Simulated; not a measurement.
# Fe2Ga2S2O2, PBE: a self-consistent calculation at fixed positions

Program: an electronic-structure code (development build), plane waves with its own PAW datasets. The cell is a known structure type with other elements put in, then strained and with its atoms displaced. It was generated, and needn't be a real material.

## Input

Lengths are in Å, energies in eV and positions fractional. Keys for the starting density, mixing and convergence are left out.

```yaml
crystal:
  lattice:
    - [1.818897, 3.145898, 0.008855]
    - [-1.825589, 3.149762, 0.018351]
    - [-0.028723, 0.047512, 11.035192]
  atoms:
    - { symbol: Fe, position: [0.969867, 0.004306, 0.44723] }
    - { symbol: Fe, position: [0.996493, 0.01225, 0.938499] }
    - { symbol: Ga, position: [0.35141, 0.300531, 0.716427] }
    - { symbol: Ga, position: [0.660625, 0.680023, 0.195467] }
    - { symbol: S, position: [0.686394, 0.661234, 0.538421] }
    - { symbol: S, position: [0.310653, 0.360673, 0.024388] }
    - { symbol: O, position: [0.985533, 0.998387, 0.272461] }
    - { symbol: O, position: [0.035338, 0.990351, 0.775921] }
kpoints:
  mp_grid: { grid: [6, 6, 2], shift: [0.5, 0.0, 0.5] }
magnetization:
  spin_polarized: false
scf:
  occupations: { method: cold, width: 0.0887 }
  lower_state_search: "off"
hamiltonian:
  pseudopotentials: { kind: paw }
  xc: pbe
basis:
  ecutwfc: 420
```

## Result

- Free energy: -19463.9288 eV per cell, -2432.9911 eV per atom (its zero depends on the PAW datasets)
- Energy extrapolated to zero smearing: -19463.9280 eV per cell
- Valence electrons: 82
- k-points at the start of the run: 36
- Spin: not polarised

Electrons near each atom are the smooth valence density's integral over a sphere (radii in Å: Fe 1.40, Ga 1.40, S 1.32, O 0.95). The spheres may overlap, only waves up to 11 Å⁻¹ are summed, and the values aren't ionic charges.

| Atom | Electrons |
|---|---|
| Fe 1 | 15.76 |
| Fe 2 | 16.12 |
| Ga 3 | 11.79 |
| Ga 4 | 11.68 |
| S 5 | 5.37 |
| S 6 | 5.41 |
| O 7 | 5.54 |
| O 8 | 5.63 |

Long-wave Fourier components of the smooth valence density, as its integral over the cell times exp(-iG·r), in electrons:

| h k l | d, Å | Re | Im |
|---|---|---|---|
| 0 0 1 | 11.035 | 1.50 | 1.70 |
| 0 0 2 | 5.517 | 0.52 | 6.54 |
| 0 0 3 | 3.678 | -4.21 | -0.95 |
| 0 1 0 | 3.157 | 22.4 | -1.07 |
| 1 0 0 | 3.151 | 19.6 | 2.24 |
| 1 1 0 | 3.148 | 19.0 | 0.93 |
| 0 1 1 | 3.042 | 14.2 | 1.27 |
| 1 1 1 | 3.034 | -11.9 | -2.41 |
| 1 0 -1 | 3.030 | -15.8 | -2.40 |
| 1 0 1 | 3.030 | 15.0 | -2.96 |
| 0 1 -1 | 3.028 | -16.5 | -1.39 |
| 1 1 -1 | 3.020 | 11.2 | -2.23 |
| 0 0 4 | 2.759 | 20.3 | 28.6 |
| 0 1 2 | 2.751 | 13.8 | 21.4 |

This state isn't known to be the ground state.
